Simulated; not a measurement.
# TeCu2Na2O6, PBE +U: a self-consistent calculation at fixed positions

Program: an electronic-structure code (development build), plane waves with its own PAW datasets. The cell matches entry 4309206 of the Crystallography Open Database, at 1.039 times its volume per atom.

## Input

Lengths are in Å, energies in eV and positions fractional. Keys for the starting density, mixing and convergence are left out.

```yaml
crystal:
  lattice:
    - [2.88933218, 4.39286451, 0.0]
    - [2.88933218, -4.39286451, 0.0]
    - [2.42104556, 0.0, -5.5048566]
  symmetry: { detect: false, time_reversal: true }
  atoms:
    - { symbol: Te, position: [0.0, 0.0, 0.0] }
    - { symbol: Cu, position: [0.66475, 0.33525, 0.0], spin: 1.0 }
    - { symbol: Cu, position: [0.33525, 0.66475, 0.0], spin: 1.0 }
    - { symbol: Na, position: [0.18392, 0.81608, 0.5] }
    - { symbol: Na, position: [0.81608, 0.18392, 0.5] }
    - { symbol: O, position: [0.3568, 0.0304, 0.7879] }
    - { symbol: O, position: [0.9696, 0.6432, 0.2121] }
    - { symbol: O, position: [0.6432, 0.9696, 0.2121] }
    - { symbol: O, position: [0.0304, 0.3568, 0.7879] }
    - { symbol: O, position: [0.7574, 0.7574, 0.836] }
    - { symbol: O, position: [0.2426, 0.2426, 0.164] }
kpoints:
  mp_grid: { grid: [4, 4, 3], shift: [0.0, 0.0, 0.0] }
magnetization:
  spin_polarized: true
scf:
  occupations: { method: fermi_dirac }
  lower_state_search: standard
hamiltonian:
  pseudopotentials: { kind: paw }
  xc: pbe
  hubbard:
    projectors: all-electron-ortho-atomic
    sites: [{ species: Cu, l: d, u_eff: 5.65 }]
basis:
  ecutwfc: 420
```

## Result

- Free energy: -26603.1278 eV per cell, -2418.4662 eV per atom (its zero depends on the PAW datasets)
- Energy extrapolated to zero smearing: -26603.1277 eV per cell
- Valence electrons: 108
- k-points at the start of the run: 26
- Spin: collinear
- Total spin moment of the cell: about 0.0 μB

Electrons near each atom are the smooth valence density's integral over a sphere (radii in Å: Te 1.40, Cu 1.40, Na 1.40, O 0.95). The spheres may overlap, only waves up to 11 Å⁻¹ are summed, and the values aren't ionic charges. The spin moments are the program's own, from other spheres that don't overlap.

| Atom | Electrons | Spin moment, μB |
|---|---|---|
| Te 1 | 15.09 | 0.00 |
| Cu 2 | 18.77 | 0.63 |
| Cu 3 | 18.77 | -0.63 |
| Na 4 | 8.40 | 0.00 |
| Na 5 | 8.40 | 0.00 |
| O 6 | 5.71 | -0.09 |
| O 7 | 5.71 | -0.09 |
| O 8 | 5.71 | 0.09 |
| O 9 | 5.71 | 0.09 |
| O 10 | 5.70 | 0.00 |
| O 11 | 5.70 | 0.00 |

Long-wave Fourier components of the smooth valence density, as its integral over the cell times exp(-iG·r), in electrons:

| h k l | d, Å | Re | Im |
|---|---|---|---|
| 0 0 1 | 5.505 | 42.5 | 0.00 |
| 0 1 0 | 4.532 | 5.52 | 0.00 |
| 1 0 0 | 4.532 | 5.52 | 0.00 |
| 1 -1 0 | 4.393 | -13.4 | 0.00 |
| 0 1 1 | 4.302 | -8.97 | 0.00 |
| 1 0 1 | 4.302 | -8.97 | 0.00 |
| 1 -1 1 | 3.434 | 7.77 | 0.00 |
| 1 -1 -1 | 3.434 | 7.77 | 0.00 |
| 0 1 -1 | 3.024 | -10.9 | 0.00 |
| 1 0 -1 | 3.024 | -10.9 | 0.00 |
| 1 1 1 | 2.879 | 26.7 | 0.00 |
| 0 1 2 | 2.824 | -7.13 | 0.00 |
| 1 0 2 | 2.824 | -7.13 | 0.00 |
| 0 0 2 | 2.752 | 30.0 | 0.00 |

This state isn't known to be the ground state.
